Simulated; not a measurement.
# ScC2, a composed functional: a self-consistent calculation at fixed positions

Program: an electronic-structure code (development build), plane waves with its own PAW datasets. The cell is a known structure type with other elements put in, at an estimated volume, with no exact symmetry. It was generated, and needn't be a real material.

## Input

Lengths are in Å, energies in eV and positions fractional. Keys for the starting density, mixing and convergence are left out.

```yaml
crystal:
  lattice:
    - [-0.01097667, 3.5189202, -0.07960354]
    - [3.58336563, -0.01097667, 0.00197861]
    - [1.78454087, 1.82049953, -2.91114662]
  atoms:
    - { symbol: Sc, position: [0.002304, 0.010029, 0.981732] }
    - { symbol: C, position: [0.374365, 0.384057, 0.190898] }
    - { symbol: C, position: [0.588912, 0.584228, 0.777149] }
kpoints:
  mp_grid: { grid: [6, 6, 6], shift: [0.0, 0.0, 0.5] }
magnetization:
  spin_polarized: false
scf:
  occupations: { method: fermi_dirac }
  lower_state_search: "off"
hamiltonian:
  pseudopotentials: { kind: paw }
  xc: { exchange: { rpbe: 0.32, slater: 0.68 }, correlation: pbe }
basis:
  ecutwfc: 420
```

## Result

- Free energy: -2574.9777 eV per cell, -858.3259 eV per atom (its zero depends on the PAW datasets)
- Energy extrapolated to zero smearing: -2574.9618 eV per cell
- Valence electrons: 19
- k-points at the start of the run: 108
- Spin: not polarised

Electrons near each atom are the smooth valence density's integral over a sphere (radii in Å: Sc 1.40, C 1.06). The spheres may overlap, only waves up to 11 Å⁻¹ are summed, and the values aren't ionic charges.

| Atom | Electrons |
|---|---|
| Sc 1 | 9.63 |
| C 2 | 4.46 |
| C 3 | 4.46 |

Long-wave Fourier components of the smooth valence density, as its integral over the cell times exp(-iG·r), in electrons:

| h k l | d, Å | Re | Im |
|---|---|---|---|
| 1 0 1 | 3.061 | 2.58 | -0.20 |
| 0 1 0 | 3.041 | 2.51 | -0.80 |
| 0 1 1 | 3.038 | 2.70 | -0.43 |
| 1 0 0 | 2.939 | 2.61 | -0.51 |
| 0 0 1 | 2.870 | 6.95 | 0.79 |
| 1 -1 0 | 2.517 | 9.23 | 0.32 |
| 1 1 1 | 2.502 | 8.97 | 1.38 |
| 1 -1 1 | 1.925 | 4.51 | 0.71 |
| 1 1 2 | 1.917 | 4.34 | 0.83 |
| 1 -1 -1 | 1.862 | 4.17 | -0.29 |
| 1 1 0 | 1.857 | 4.21 | -0.15 |
| 0 2 1 | 1.792 | 5.29 | 0.54 |
| 2 0 1 | 1.758 | 5.06 | 0.89 |
| 1 0 2 | 1.714 | 3.37 | 0.76 |

This state isn't known to be the ground state.
